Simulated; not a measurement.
# Ti4Re2Ga4, r2SCAN +U: a self-consistent calculation at fixed positions

Program: an electronic-structure code (development build), plane waves with its own PAW datasets. The cell is a slab in vacuum. It was generated, and needn't be a real material.

## Input

Lengths are in Å, energies in eV and positions fractional. Keys for the starting density, mixing and convergence are left out.

```yaml
crystal:
  lattice:
    - [6.597172, 0.0, 0.0]
    - [0.226365, 6.583361, 0.0]
    - [0.0, 0.0, 14.352936]
  atoms:
    - { symbol: Ti, position: [0.156512, 0.657696, 0.053561], spin: 1.0 }
    - { symbol: Ti, position: [0.331171, 0.17997, 0.061345], spin: 1.0 }
    - { symbol: Ti, position: [0.823162, 0.341475, 0.061925], spin: 1.0 }
    - { symbol: Ti, position: [0.690946, 0.831458, 0.066925], spin: 1.0 }
    - { symbol: Re, position: [0.024813, 0.037495, 0.189122], spin: 2.0 }
    - { symbol: Re, position: [0.50097, 0.491697, 0.178557], spin: 2.0 }
    - { symbol: Ga, position: [0.389987, 0.907414, 0.194226] }
    - { symbol: Ga, position: [0.121509, 0.401012, 0.192702] }
    - { symbol: Ga, position: [0.613802, 0.110981, 0.160095] }
    - { symbol: Ga, position: [0.908695, 0.61074, 0.173439] }
kpoints:
  mp_grid: { grid: [3, 3, 1], shift: [0.5, 0.0, 0.0] }
magnetization:
  spin_polarized: true
scf:
  occupations: { method: gaussian, width: 0.0389 }
  lower_state_search: full
hamiltonian:
  pseudopotentials: { kind: paw }
  xc: r2scan
  hubbard:
    projectors: all-electron-ortho-atomic
    sites:
      - { species: Re, l: d, u_eff: 2.66 }
      - { species: Ti, l: d, u_eff: 3.69 }
basis:
  ecutwfc: 500
```

## Result

- Free energy: -46913.2777 eV per cell, -4691.3278 eV per atom (its zero depends on the PAW datasets)
- Energy extrapolated to zero smearing: -46913.2775 eV per cell
- Valence electrons: 130
- k-points at the start of the run: 5
- Spin: collinear
- Total spin moment of the cell: about -4.2 μB

Electrons near each atom are the smooth valence density's integral over a sphere (radii in Å: Ti 1.40, Re 1.40, Ga 1.40). The spheres may overlap, only waves up to 11 Å⁻¹ are summed, and the values aren't ionic charges. The spin moments are the program's own, from other spheres that don't overlap.

| Atom | Electrons | Spin moment, μB |
|---|---|---|
| Ti 1 | 10.76 | -1.70 |
| Ti 2 | 10.82 | -1.59 |
| Ti 3 | 10.84 | -1.67 |
| Ti 4 | 10.87 | -1.58 |
| Re 5 | 13.40 | 2.31 |
| Re 6 | 13.39 | 2.44 |
| Ga 7 | 12.49 | -0.03 |
| Ga 8 | 12.82 | -0.01 |
| Ga 9 | 12.89 | -0.03 |
| Ga 10 | 12.83 | 0.01 |

Long-wave Fourier components of the smooth valence density, as its integral over the cell times exp(-iG·r), in electrons:

| h k l | d, Å | Re | Im |
|---|---|---|---|
| 0 0 1 | 14.353 | 76.5 | -90.2 |
| 0 0 2 | 7.176 | -17.3 | -86.3 |
| 1 0 0 | 6.593 | 1.83 | -2.16 |
| 0 1 0 | 6.583 | -1.95 | -4.54 |
| 1 0 1 | 5.991 | -2.60 | 0.75 |
| 1 0 -1 | 5.991 | 3.42 | 2.99 |
| 0 1 1 | 5.984 | -5.78 | -2.07 |
| 0 1 -1 | 5.984 | 1.61 | -2.83 |
| 1 0 2 | 4.855 | 1.84 | 6.62 |
| 1 0 -2 | 4.855 | -3.42 | 4.96 |
| 0 1 2 | 4.851 | -5.60 | 2.59 |
| 0 1 -2 | 4.851 | 2.04 | 0.31 |
| 0 0 3 | 4.784 | -48.0 | -17.3 |
| 1 1 0 | 4.741 | -15.0 | 1.97 |

This state isn't known to be the ground state.
